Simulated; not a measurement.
# Ge8Yb4Li4, PBE: a self-consistent calculation at fixed positions

Program: an electronic-structure code (development build), plane waves with its own PAW datasets. The cell is a known structure type with other elements put in, then strained and with its atoms displaced. It was generated, and needn't be a real material.

## Input

Lengths are in Å, energies in eV and positions fractional. Keys for the starting density, mixing and convergence are left out.

```yaml
crystal:
  lattice:
    - [7.685222, 0.06645, -0.047344]
    - [0.0327, 3.828262, -0.005642]
    - [-0.064563, -0.015635, 10.626963]
  atoms:
    - { symbol: Ge, position: [0.22045, 0.254519, 0.060533] }
    - { symbol: Ge, position: [0.274434, 0.735931, 0.561364] }
    - { symbol: Ge, position: [0.725625, 0.246827, 0.428911] }
    - { symbol: Ge, position: [0.769383, 0.733644, 0.934348] }
    - { symbol: Ge, position: [0.183848, 0.222837, 0.6685] }
    - { symbol: Ge, position: [0.332304, 0.754338, 0.188248] }
    - { symbol: Ge, position: [0.670734, 0.268969, 0.813397] }
    - { symbol: Ge, position: [0.828448, 0.751901, 0.316049] }
    - { symbol: Yb, position: [0.128495, 0.271595, 0.36029] }
    - { symbol: Yb, position: [0.357143, 0.755322, 0.863973] }
    - { symbol: Yb, position: [0.642666, 0.246292, 0.129389] }
    - { symbol: Yb, position: [0.852155, 0.753508, 0.624117] }
    - { symbol: Li, position: [0.498659, 0.269498, 0.619107] }
    - { symbol: Li, position: [0.003136, 0.762187, 0.1132] }
    - { symbol: Li, position: [0.009195, 0.259266, 0.892448] }
    - { symbol: Li, position: [0.510709, 0.759694, 0.380578] }
kpoints:
  mp_grid: { grid: [3, 5, 2], shift: [0.0, 0.0, 0.0] }
magnetization:
  spin_polarized: false
scf:
  occupations: { method: fermi_dirac }
  lower_state_search: "off"
hamiltonian:
  pseudopotentials: { kind: paw }
  xc: pbe
basis:
  ecutwfc: 420
```

## Result

- Free energy: -90366.6092 eV per cell, -5647.9131 eV per atom (its zero depends on the PAW datasets)
- Energy extrapolated to zero smearing: -90366.3889 eV per cell
- Valence electrons: 220
- k-points at the start of the run: 16
- Spin: not polarised

Electrons near each atom are the smooth valence density's integral over a sphere (radii in Å: Ge 1.40, Yb 1.40, Li 1.40). The spheres may overlap, only waves up to 11 Å⁻¹ are summed, and the values aren't ionic charges.

| Atom | Electrons |
|---|---|
| Ge 1 | 13.11 |
| Ge 2 | 13.20 |
| Ge 3 | 13.20 |
| Ge 4 | 13.14 |
| Ge 5 | 13.21 |
| Ge 6 | 13.07 |
| Ge 7 | 13.13 |
| Ge 8 | 13.18 |
| Yb 9 | 22.05 |
| Yb 10 | 22.04 |
| Yb 11 | 22.04 |
| Yb 12 | 22.02 |
| Li 13 | 3.01 |
| Li 14 | 2.97 |
| Li 15 | 2.89 |
| Li 16 | 3.02 |

Long-wave Fourier components of the smooth valence density, as its integral over the cell times exp(-iG·r), in electrons:

| h k l | d, Å | Re | Im |
|---|---|---|---|
| 0 0 1 | 10.626 | -1.42 | -1.97 |
| 1 0 0 | 7.684 | -0.30 | 1.49 |
| 1 0 -1 | 6.263 | -32.9 | 3.29 |
| 1 0 1 | 6.191 | -30.2 | -4.28 |
| 0 0 2 | 5.313 | -4.63 | -0.24 |
| 1 0 -2 | 4.395 | 6.37 | 0.07 |
| 1 0 2 | 4.345 | -1.41 | 2.44 |
| 2 0 0 | 3.842 | -72.4 | -1.42 |
| 0 1 0 | 3.828 | -2.37 | 0.29 |
| 2 0 -1 | 3.627 | 26.3 | 1.81 |
| 0 1 -1 | 3.604 | 25.8 | -2.78 |
| 2 0 1 | 3.599 | -25.4 | -6.77 |
| 0 1 1 | 3.598 | -25.5 | -0.50 |
| 0 0 3 | 3.542 | 2.25 | 5.54 |

This state isn't known to be the ground state.
